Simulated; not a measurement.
# Mn2O6La2, r2SCAN +U: a self-consistent calculation at fixed positions

Program: an electronic-structure code (development build), plane waves with its own PAW datasets. The cell is a known structure type with other elements put in, at an estimated volume. It was generated, and needn't be a real material.

## Input

Lengths are in Å, energies in eV and positions fractional. Keys for the starting density, mixing and convergence are left out.

```yaml
crystal:
  lattice:
    - [2.737462, 1.580477, 4.422689]
    - [-2.737462, 1.580477, 4.422689]
    - [0.0, -3.160944, 4.422689]
  atoms:
    - { symbol: Mn, position: [0.0, 0.0, 0.0] }
    - { symbol: Mn, position: [0.5, 0.5, 0.5] }
    - { symbol: O, position: [0.8048, 0.6952, 0.25] }
    - { symbol: O, position: [0.25, 0.8048, 0.6952] }
    - { symbol: O, position: [0.6952, 0.25, 0.8048] }
    - { symbol: O, position: [0.1952, 0.3048, 0.75] }
    - { symbol: O, position: [0.75, 0.1952, 0.3048] }
    - { symbol: O, position: [0.3048, 0.75, 0.1952] }
    - { symbol: La, position: [0.25, 0.25, 0.25] }
    - { symbol: La, position: [0.75, 0.75, 0.75] }
kpoints:
  mp_grid: { grid: [4, 4, 4], shift: [0.0, 0.0, 0.0] }
magnetization:
  spin_polarized: true
  magnetic_field: -145.52
scf:
  occupations: { method: fermi_dirac }
hamiltonian:
  pseudopotentials: { kind: paw }
  xc: r2scan
  hubbard:
    projectors: all-electron-ortho-atomic
    sites: [{ species: Mn, l: d, u_eff: 3.25 }]
basis:
  ecutwfc: 500
```

## Result

- Free energy: -23760.2539 eV per cell, -2376.0254 eV per atom (its zero depends on the PAW datasets)
- Energy extrapolated to zero smearing: -23760.2249 eV per cell
- Valence electrons: 88
- k-points at the start of the run: 36 (the crystal's symmetry wasn't imposed)
- Spin: collinear
- Total spin moment of the cell: about -8.0 μB

Electrons near each atom are the smooth valence density's integral over a sphere (radii in Å: Mn 1.40, O 0.95, La 1.40). The spheres may overlap, only waves up to 11 Å⁻¹ are summed, and the values aren't ionic charges. The spin moments are the program's own, from other spheres that don't overlap.

| Atom | Electrons | Spin moment, μB |
|---|---|---|
| Mn 1 | 15.42 | -3.51 |
| Mn 2 | 15.42 | -3.51 |
| O 3 | 5.79 | 0.02 |
| O 4 | 5.79 | 0.02 |
| O 5 | 5.79 | 0.02 |
| O 6 | 5.79 | 0.02 |
| O 7 | 5.79 | 0.02 |
| O 8 | 5.79 | 0.02 |
| La 9 | 8.17 | -0.01 |
| La 10 | 8.17 | -0.01 |

Long-wave Fourier components of the smooth valence density, as its integral over the cell times exp(-iG·r), in electrons:

| h k l | d, Å | Re | Im |
|---|---|---|---|
| 1 1 0 | 3.857 | 20.9 | 0.00 |
| 0 1 1 | 3.857 | 20.9 | 0.00 |
| 1 0 1 | 3.857 | 20.9 | 0.00 |
| 1 -1 0 | 2.737 | 16.6 | 0.00 |
| 0 1 -1 | 2.737 | 16.6 | 0.00 |
| 1 0 -1 | 2.737 | 16.6 | 0.00 |
| 1 2 1 | 2.718 | 18.5 | 0.00 |
| 2 1 1 | 2.718 | 18.5 | 0.00 |
| 1 1 2 | 2.718 | 18.5 | 0.00 |
| 1 2 0 | 2.328 | 9.72 | 0.00 |
| 2 1 0 | 2.328 | -9.72 | 0.00 |
| 0 2 1 | 2.328 | -9.72 | 0.00 |
| 2 0 1 | 2.328 | 9.72 | 0.00 |
| 0 1 2 | 2.328 | 9.72 | 0.00 |

This state isn't known to be the ground state.
